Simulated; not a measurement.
# O4F4Sb3, a composed functional: a self-consistent calculation at fixed positions

Program: an electronic-structure code (development build), plane waves with its own PAW datasets. The cell is a crystal's, with a point defect. It was generated, and needn't be a real material.

## Input

Lengths are in Å, energies in eV and positions fractional. Keys for the starting density, mixing and convergence are left out.

```yaml
crystal:
  lattice:
    - [8.812063, -0.029181, 0.029096]
    - [-0.013481, 4.191783, -0.009682]
    - [0.017979, -0.012952, 5.472524]
  atoms:
    - { symbol: O, position: [0.048055, 0.777176, 0.079382] }
    - { symbol: O, position: [0.453775, 0.220621, 0.566926] }
    - { symbol: O, position: [0.564437, 0.712378, 0.43675] }
    - { symbol: O, position: [0.921458, 0.252997, 0.915355] }
    - { symbol: F, position: [0.287064, 0.248665, 0.090317] }
    - { symbol: F, position: [0.251671, 0.758837, 0.567023] }
    - { symbol: F, position: [0.753211, 0.251473, 0.44077] }
    - { symbol: F, position: [0.743385, 0.693533, 0.977873] }
    - { symbol: Sb, position: [0.430356, 0.699278, 0.693742] }
    - { symbol: Sb, position: [0.550729, 0.238326, 0.294018] }
    - { symbol: Sb, position: [0.927171, 0.757589, 0.800644] }
kpoints:
  mp_grid: { grid: [2, 4, 4], shift: [0.5, 0.5, 0.0] }
magnetization:
  spin_polarized: false
scf:
  occupations: { method: methfessel_paxton, width: 0.0137 }
  lower_state_search: "off"
hamiltonian:
  pseudopotentials: { kind: paw }
  xc: { exchange: r2scan, correlation: pbe }
basis:
  ecutwfc: 500
```

## Result

- Free energy: -24999.2249 eV per cell, -2272.6568 eV per atom (its zero depends on the PAW datasets)
- Energy extrapolated to zero smearing: -24999.2248 eV per cell
- Valence electrons: 97
- k-points at the start of the run: 16
- Spin: not polarised

Electrons near each atom are the smooth valence density's integral over a sphere (radii in Å: O 0.95, F 0.96, Sb 1.40). The spheres may overlap, only waves up to 11 Å⁻¹ are summed, and the values aren't ionic charges.

| Atom | Electrons |
|---|---|
| O 1 | 5.49 |
| O 2 | 5.99 |
| O 3 | 5.85 |
| O 4 | 5.45 |
| F 5 | 6.57 |
| F 6 | 6.87 |
| F 7 | 6.75 |
| F 8 | 6.79 |
| Sb 9 | 13.92 |
| Sb 10 | 13.71 |
| Sb 11 | 13.40 |

Long-wave Fourier components of the smooth valence density, as its integral over the cell times exp(-iG·r), in electrons:

| h k l | d, Å | Re | Im |
|---|---|---|---|
| 1 0 0 | 8.812 | -15.1 | 6.31 |
| 0 0 1 | 5.472 | -4.18 | 8.96 |
| 1 0 1 | 4.663 | 29.0 | 14.0 |
| 1 0 -1 | 4.635 | 22.6 | -7.38 |
| 2 0 0 | 4.406 | 13.4 | 13.8 |
| 0 1 0 | 4.192 | -3.37 | 9.58 |
| 1 -1 0 | 3.795 | -0.11 | -13.3 |
| 1 1 0 | 3.776 | 7.34 | 9.69 |
| 2 0 1 | 3.443 | -26.8 | 10.3 |
| 2 0 -1 | 3.421 | 20.9 | -0.98 |
| 0 1 -1 | 3.335 | 26.0 | 5.87 |
| 0 1 1 | 3.320 | -26.7 | 0.23 |
| 1 -1 1 | 3.129 | 7.18 | -3.32 |
| 1 1 -1 | 3.110 | -25.9 | 0.05 |

This state isn't known to be the ground state.
